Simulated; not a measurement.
# WCd, r2SCAN0: a self-consistent calculation at fixed positions

Program: an electronic-structure code (development build), plane waves with its own PAW datasets. The cell is a known structure type with other elements put in, at an estimated volume. It was generated, and needn't be a real material.

## Input

Lengths are in Å, energies in eV and positions fractional. Keys for the starting density, mixing and convergence are left out.

```yaml
crystal:
  lattice:
    - [3.51744809, 0.0, 0.0]
    - [-1.75872404, 3.04620159, 0.0]
    - [0.0, 0.0, 3.43587868]
  atoms:
    - { symbol: W, position: [0.0, 0.0, 0.0], spin: 1.0 }
    - { symbol: Cd, position: [0.66667, 0.33333, 0.5], spin: 0.0 }
kpoints:
  mp_grid: { grid: [6, 6, 5], shift: [0, 0, 0] }
magnetization:
  spin_polarized: true
scf:
  occupations: { method: cold, width: 0.1141 }
hamiltonian:
  pseudopotentials: { kind: paw }
  xc: r2scan0
basis:
  ecutwfc: 500
```

## Result

- Free energy: -18656.3150 eV per cell, -9328.1575 eV per atom (its zero depends on the PAW datasets)
- Energy extrapolated to zero smearing: -18656.3147 eV per cell
- Valence electrons: 34
- k-points at the start of the run: 21
- Spin: collinear
- Total spin moment of the cell: about 0.1 μB

Electrons near each atom are the smooth valence density's integral over a sphere (radii in Å: W 1.40, Cd 1.40). The spheres may overlap, only waves up to 11 Å⁻¹ are summed, and the values aren't ionic charges. The spin moments are the program's own, from other spheres that don't overlap.

| Atom | Electrons | Spin moment, μB |
|---|---|---|
| W 1 | 12.27 | 0.03 |
| Cd 2 | 19.33 | 0.00 |

Long-wave Fourier components of the smooth valence density, as its integral over the cell times exp(-iG·r), in electrons:

| h k l | d, Å | Re | Im |
|---|---|---|---|
| 0 0 1 | 3.436 | -6.22 | 0.00 |
| 1 -1 0 | 3.046 | 0.55 | -11.7 |
| 0 1 0 | 3.046 | 0.55 | -11.7 |
| 1 0 0 | 3.046 | 0.55 | 11.7 |
| 0 1 1 | 2.279 | 10.2 | 9.22 |
| 0 1 -1 | 2.279 | 10.2 | 9.22 |
| 1 0 1 | 2.279 | 10.2 | -9.22 |
| 1 0 -1 | 2.279 | 10.2 | -9.22 |
| 1 -1 1 | 2.279 | 10.2 | 9.22 |
| 1 -1 -1 | 2.279 | 10.2 | 9.22 |
| 2 -1 0 | 1.759 | 10.7 | 0.00 |
| 1 1 0 | 1.759 | 10.7 | 0.00 |
| 1 -2 0 | 1.759 | 10.7 | 0.00 |
| 0 0 2 | 1.718 | 10.2 | 0.00 |

A later search on this cell and these settings reached a state 98 meV per atom lower, so the state above isn't the ground state.
